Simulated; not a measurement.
# SnSe2, r2SCAN: a self-consistent calculation at fixed positions

Program: an electronic-structure code (development build), plane waves with its own PAW datasets. The cell matches entry 1548807 of the Crystallography Open Database, at 0.976 times its volume per atom.

## Input

Lengths are in Å, energies in eV and positions fractional. Keys for the starting density, mixing and convergence are left out.

```yaml
crystal:
  lattice:
    - [3.78063458, 0.0, 0.0]
    - [-1.89031729, 3.2741228, 0.0]
    - [0.0, 0.0, 6.08710937]
  atoms:
    - { symbol: Sn, position: [0.0, 0.0, 0.0] }
    - { symbol: Se, position: [0.3333, 0.6667, 0.249] }
    - { symbol: Se, position: [0.6667, 0.3333, 0.751] }
kpoints:
  mp_grid: { grid: [6, 6, 3], shift: [0.0, 0.0, 0.0] }
magnetization:
  spin_polarized: false
scf:
  occupations: { method: fermi_dirac, width: 0.0129 }
  lower_state_search: "off"
hamiltonian:
  pseudopotentials: { kind: paw }
  xc: r2scan
basis:
  ecutwfc: 500
```

## Result

- Free energy: -16996.0550 eV per cell, -5665.3517 eV per atom (its zero depends on the PAW datasets)
- Energy extrapolated to zero smearing: -16996.0550 eV per cell
- Valence electrons: 46
- k-points at the start of the run: 34
- Spin: not polarised

Electrons near each atom are the smooth valence density's integral over a sphere (radii in Å: Sn 1.40, Se 1.40). The spheres may overlap, only waves up to 11 Å⁻¹ are summed, and the values aren't ionic charges.

| Atom | Electrons |
|---|---|
| Sn 1 | 12.26 |
| Se 2 | 15.12 |
| Se 3 | 15.12 |

Long-wave Fourier components of the smooth valence density, as its integral over the cell times exp(-iG·r), in electrons:

| h k l | d, Å | Re | Im |
|---|---|---|---|
| 0 0 1 | 6.087 | 12.0 | 0.00 |
| 1 -1 0 | 3.274 | -2.85 | 0.00 |
| 1 0 0 | 3.274 | -2.84 | 0.00 |
| 0 1 0 | 3.274 | -2.84 | 0.00 |
| 0 0 2 | 3.044 | -13.7 | 0.00 |
| 1 -1 1 | 2.884 | 26.2 | 0.00 |
| 1 -1 -1 | 2.884 | -10.7 | 0.00 |
| 0 1 1 | 2.884 | 26.2 | 0.00 |
| 0 1 -1 | 2.884 | -10.7 | 0.00 |
| 1 0 1 | 2.884 | -10.7 | 0.00 |
| 1 0 -1 | 2.884 | 26.2 | 0.00 |
| 1 -1 2 | 2.229 | 14.9 | 0.00 |
| 1 -1 -2 | 2.229 | 14.4 | 0.00 |
| 0 1 2 | 2.229 | 14.9 | 0.00 |

This state isn't known to be the ground state.
